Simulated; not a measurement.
# O6Ti2B2, r2SCAN: a self-consistent calculation at fixed positions

Program: an electronic-structure code (development build), plane waves with its own PAW datasets. The cell is a slab in vacuum. It was generated, and needn't be a real material.

## Input

Lengths are in Å, energies in eV and positions fractional. Keys for the starting density, mixing and convergence are left out.

```yaml
crystal:
  lattice:
    - [4.768787, 0.0, 0.0]
    - [-0.009217, -7.360759, 0.0]
    - [0.0, 0.0, 18.70423207]
  atoms:
    - { symbol: O, position: [0.952607, 0.550685, 0.49938616], spin: 0.0 }
    - { symbol: O, position: [0.413572, 0.665018, 0.45444261], spin: 0.0 }
    - { symbol: O, position: [0.403351, 0.427965, 0.54555739], spin: 0.0 }
    - { symbol: O, position: [0.552716, 0.052136, 0.50067768], spin: 0.0 }
    - { symbol: O, position: [0.084805, 0.924744, 0.54265271], spin: 0.0 }
    - { symbol: O, position: [0.094253, 0.163795, 0.45898664], spin: 0.0 }
    - { symbol: Ti, position: [0.739389, 0.791709, 0.50018415], spin: 1.0 }
    - { symbol: Ti, position: [0.756065, 0.296199, 0.49921183], spin: -1.0 }
    - { symbol: B, position: [0.24572, 0.546403, 0.50049353], spin: 0.0 }
    - { symbol: B, position: [0.24734, 0.044719, 0.50119166], spin: 0.0 }
kpoints:
  mp_grid: { grid: [4, 3, 1], shift: [0.0, 0.0, 0.0] }
magnetization:
  spin_polarized: true
scf:
  occupations: { method: fermi_dirac }
hamiltonian:
  pseudopotentials: { kind: paw }
  xc: r2scan
efield:
  axis: 3
  dipole_correction: true
basis:
  ecutwfc: 500
```

## Result

- Free energy: -8740.9515 eV per cell, -874.0951 eV per atom (its zero depends on the PAW datasets)
- Energy extrapolated to zero smearing: -8740.9507 eV per cell
- Valence electrons: 66
- k-points at the start of the run: 7
- Spin: collinear
- Total spin moment of the cell: about 0.0 μB

Electrons near each atom are the smooth valence density's integral over a sphere (radii in Å: O 0.95, Ti 1.40, B 1.15). The spheres may overlap, only waves up to 11 Å⁻¹ are summed, and the values aren't ionic charges. The spin moments are the program's own, from other spheres that don't overlap.

| Atom | Electrons | Spin moment, μB |
|---|---|---|
| O 1 | 5.90 | 0.00 |
| O 2 | 5.78 | -0.03 |
| O 3 | 5.78 | 0.03 |
| O 4 | 5.85 | 0.00 |
| O 5 | 5.82 | -0.02 |
| O 6 | 5.84 | 0.03 |
| Ti 7 | 10.82 | 0.66 |
| Ti 8 | 10.76 | -0.67 |
| B 9 | 4.65 | 0.00 |
| B 10 | 4.79 | 0.00 |

Long-wave Fourier components of the smooth valence density, as its integral over the cell times exp(-iG·r), in electrons:

| h k l | d, Å | Re | Im |
|---|---|---|---|
| 0 0 1 | 18.704 | -64.2 | 0.06 |
| 0 0 2 | 9.352 | 59.2 | -0.09 |
| 0 1 0 | 7.361 | -0.31 | 0.20 |
| 0 1 1 | 6.849 | 0.38 | -0.12 |
| 0 1 -1 | 6.849 | 0.12 | -0.19 |
| 0 0 3 | 6.235 | -51.7 | 0.10 |
| 0 1 2 | 5.784 | -0.30 | -0.01 |
| 0 1 -2 | 5.784 | 0.11 | 0.14 |
| 1 0 0 | 4.769 | -0.06 | 5.97 |
| 0 1 3 | 4.758 | 0.09 | 0.18 |
| 0 1 -3 | 4.758 | -0.33 | -0.04 |
| 0 0 4 | 4.676 | 42.8 | -0.07 |
| 1 0 1 | 4.621 | 0.10 | -6.29 |
| 1 0 -1 | 4.621 | -0.10 | -6.50 |

This state isn't known to be the ground state.
